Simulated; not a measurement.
# Sm2Bi2, PBE: a self-consistent calculation at fixed positions

Program: an electronic-structure code (development build), plane waves with its own PAW datasets. The cell is strained, with displaced atoms. It was generated, and needn't be a real material.

## Input

Lengths are in Å, energies in eV and positions fractional. Keys for the starting density, mixing and convergence are left out.

```yaml
crystal:
  lattice:
    - [-2.985732, 6.229301, 3.000625]
    - [3.150824, 0.01324, 3.139236]
    - [3.160485, 3.200237, 0.00358]
  atoms:
    - { symbol: Sm, position: [0.010758, 0.989701, 0.973345] }
    - { symbol: Sm, position: [0.466509, 0.461285, 0.00891] }
    - { symbol: Bi, position: [0.227525, 0.704545, 0.56014] }
    - { symbol: Bi, position: [0.76658, 0.304725, 0.477314] }
kpoints:
  mp_grid: { grid: [3, 5, 5], shift: [0.5, 0.0, 0.5] }
magnetization:
  spin_polarized: false
scf:
  occupations: { method: fermi_dirac, width: 0.0789 }
  lower_state_search: "off"
hamiltonian:
  pseudopotentials: { kind: paw }
  xc: pbe
basis:
  ecutwfc: 420
```

## Result

- Free energy: -41275.3200 eV per cell, -10318.8300 eV per atom (its zero depends on the PAW datasets)
- Energy extrapolated to zero smearing: -41274.7254 eV per cell
- Valence electrons: 62
- k-points at the start of the run: 38
- Spin: not polarised

Electrons near each atom are the smooth valence density's integral over a sphere (radii in Å: Sm 1.40, Bi 1.40). The spheres may overlap, only waves up to 11 Å⁻¹ are summed, and the values aren't ionic charges.

| Atom | Electrons |
|---|---|
| Sm 1 | 13.84 |
| Sm 2 | 13.71 |
| Bi 3 | 13.20 |
| Bi 4 | 13.05 |

Long-wave Fourier components of the smooth valence density, as its integral over the cell times exp(-iG·r), in electrons:

| h k l | d, Å | Re | Im |
|---|---|---|---|
| 1 0 0 | 7.036 | 3.53 | -3.79 |
| 1 0 1 | 3.838 | 2.85 | -0.84 |
| 0 1 1 | 3.806 | 1.00 | 0.31 |
| 0 1 0 | 3.784 | -5.81 | -1.66 |
| 1 1 1 | 3.644 | 0.80 | 8.07 |
| 0 0 1 | 3.638 | 1.90 | 3.33 |
| 1 -1 0 | 3.624 | 1.58 | -2.58 |
| 2 0 0 | 3.518 | 0.91 | 2.06 |
| 2 0 1 | 3.153 | 34.1 | 2.16 |
| 1 -1 -1 | 3.113 | 33.7 | 0.29 |
| 1 1 0 | 3.102 | 31.7 | 3.73 |
| 2 1 1 | 2.864 | -2.96 | -3.44 |
| 2 -1 0 | 2.853 | 1.01 | -3.03 |
| 1 0 -1 | 2.844 | -5.46 | -4.81 |

This state isn't known to be the ground state.
